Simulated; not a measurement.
# F8Li2Tl2, PBE: a self-consistent calculation at fixed positions

Program: an electronic-structure code (development build), plane waves with its own PAW datasets. The cell is a known structure type with other elements put in, at an estimated volume. It was generated, and needn't be a real material.

## Input

Lengths are in Å, energies in eV and positions fractional. Keys for the starting density, mixing and convergence are left out.

```yaml
crystal:
  lattice:
    - [0.0, 5.588878, 0.0]
    - [5.785889, -2.794439, 0.0]
    - [2.432665, 0.0, -5.054699]
  atoms:
    - { symbol: F, position: [0.193, 0.216, 0.826] }
    - { symbol: F, position: [0.977, 0.784, 0.674] }
    - { symbol: F, position: [0.807, 0.784, 0.174] }
    - { symbol: F, position: [0.023, 0.216, 0.326] }
    - { symbol: Li, position: [0.0, 0.0, 0.75] }
    - { symbol: Li, position: [0.0, 0.0, 0.25] }
    - { symbol: F, position: [0.448, 0.784, 0.542] }
    - { symbol: F, position: [0.664, 0.216, 0.958] }
    - { symbol: F, position: [0.552, 0.216, 0.458] }
    - { symbol: F, position: [0.336, 0.784, 0.042] }
    - { symbol: Tl, position: [0.5, 0.5, 0.5] }
    - { symbol: Tl, position: [0.0, 0.5, 0.0] }
kpoints:
  mp_grid: { grid: [4, 4, 4], shift: [0.0, 0.5, 0.5] }
magnetization:
  spin_polarized: false
scf:
  occupations: { method: fermi_dirac }
  lower_state_search: "off"
hamiltonian:
  pseudopotentials: { kind: paw }
  xc: pbe
basis:
  ecutwfc: 420
```

## Result

- Free energy: -29764.2666 eV per cell, -2480.3556 eV per atom (its zero depends on the PAW datasets)
- Energy extrapolated to zero smearing: -29764.2666 eV per cell
- Valence electrons: 88
- k-points at the start of the run: 20
- Spin: not polarised

Electrons near each atom are the smooth valence density's integral over a sphere (radii in Å: F 0.96, Li 1.40, Tl 1.40). The spheres may overlap, only waves up to 11 Å⁻¹ are summed, and the values aren't ionic charges.

| Atom | Electrons |
|---|---|
| F 1 | 6.77 |
| F 2 | 6.77 |
| F 3 | 6.77 |
| F 4 | 6.77 |
| Li 5 | 5.91 |
| Li 6 | 5.91 |
| F 7 | 6.63 |
| F 8 | 6.63 |
| F 9 | 6.63 |
| F 10 | 6.63 |
| Tl 11 | 11.38 |
| Tl 12 | 11.38 |

Long-wave Fourier components of the smooth valence density, as its integral over the cell times exp(-iG·r), in electrons:

| h k l | d, Å | Re | Im |
|---|---|---|---|
| 0 1 0 | 5.213 | -4.05 | 0.00 |
| 1 0 0 | 4.926 | 2.93 | 0.00 |
| 1 -1 0 | 4.926 | 2.93 | 0.00 |
| 1 0 1 | 3.956 | 25.7 | 0.00 |
| 1 -1 -1 | 3.956 | -25.7 | 0.00 |
| 1 0 -1 | 3.214 | 9.60 | 0.00 |
| 1 -1 1 | 3.214 | -9.60 | 0.00 |
| 1 1 1 | 3.092 | -15.8 | 0.00 |
| 1 -2 -1 | 3.092 | 15.8 | 0.00 |
| 1 1 0 | 2.951 | 4.49 | 0.00 |
| 1 -2 0 | 2.951 | 4.49 | 0.00 |
| 0 1 2 | 2.800 | 12.1 | 0.00 |
| 2 -1 0 | 2.794 | 17.1 | 0.00 |
| 0 2 0 | 2.607 | -21.7 | 0.00 |

This state isn't known to be the ground state.
